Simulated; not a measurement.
# O3LaV, a composed functional: a self-consistent calculation at fixed positions

Program: an electronic-structure code (development build), plane waves with its own PAW datasets. The cell is a slab in vacuum. It was generated, and needn't be a real material.

## Input

Lengths are in Å, energies in eV and positions fractional. Keys for the starting density, mixing and convergence are left out.

```yaml
crystal:
  lattice:
    - [3.949642, 0.0, 0.0]
    - [0.081144, 3.887665, 0.0]
    - [0.0, 0.0, 11.484478]
  atoms:
    - { symbol: O, position: [0.505913, 0.473586, 0.076718] }
    - { symbol: O, position: [0.006578, 0.492536, 0.250774] }
    - { symbol: O, position: [0.498198, 0.001505, 0.252943] }
    - { symbol: La, position: [0.998719, 0.032513, 0.076089] }
    - { symbol: V, position: [0.46128, 0.491692, 0.241555] }
kpoints:
  mp_grid: { grid: [5, 5, 1], shift: [0.0, 0.5, 0.0] }
magnetization:
  spin_polarized: false
scf:
  occupations: { method: fermi_dirac }
  lower_state_search: "off"
hamiltonian:
  pseudopotentials: { kind: paw }
  xc: { exchange: r2scan, correlation: pbe }
basis:
  ecutwfc: 500
```

## Result

- Free energy: -10890.8916 eV per cell, -2178.1783 eV per atom (its zero depends on the PAW datasets)
- Energy extrapolated to zero smearing: -10890.8128 eV per cell
- Valence electrons: 42
- k-points at the start of the run: 13
- Spin: not polarised

Electrons near each atom are the smooth valence density's integral over a sphere (radii in Å: O 0.95, La 1.40, V 1.40). The spheres may overlap, only waves up to 11 Å⁻¹ are summed, and the values aren't ionic charges.

| Atom | Electrons |
|---|---|
| O 1 | 5.68 |
| O 2 | 5.71 |
| O 3 | 5.69 |
| La 4 | 8.07 |
| V 5 | 13.09 |

Long-wave Fourier components of the smooth valence density, as its integral over the cell times exp(-iG·r), in electrons:

| h k l | d, Å | Re | Im |
|---|---|---|---|
| 0 0 1 | 11.485 | 14.6 | -31.7 |
| 0 0 2 | 5.742 | -14.7 | -12.1 |
| 1 0 0 | 3.949 | -8.80 | -2.36 |
| 0 1 0 | 3.888 | -9.06 | -2.82 |
| 0 0 3 | 3.828 | 0.16 | 8.85 |
| 1 0 1 | 3.734 | -2.72 | 8.90 |
| 1 0 -1 | 3.734 | 2.13 | -8.78 |
| 0 1 1 | 3.682 | -2.22 | 7.30 |
| 0 1 -1 | 3.682 | 1.14 | -10.8 |
| 1 0 2 | 3.254 | 8.08 | 3.53 |
| 1 0 -2 | 3.254 | 8.24 | 1.41 |
| 0 1 2 | 3.219 | 6.82 | 1.15 |
| 0 1 -2 | 3.219 | 9.74 | -1.67 |
| 0 0 4 | 2.871 | 13.8 | -6.43 |

This state isn't known to be the ground state.
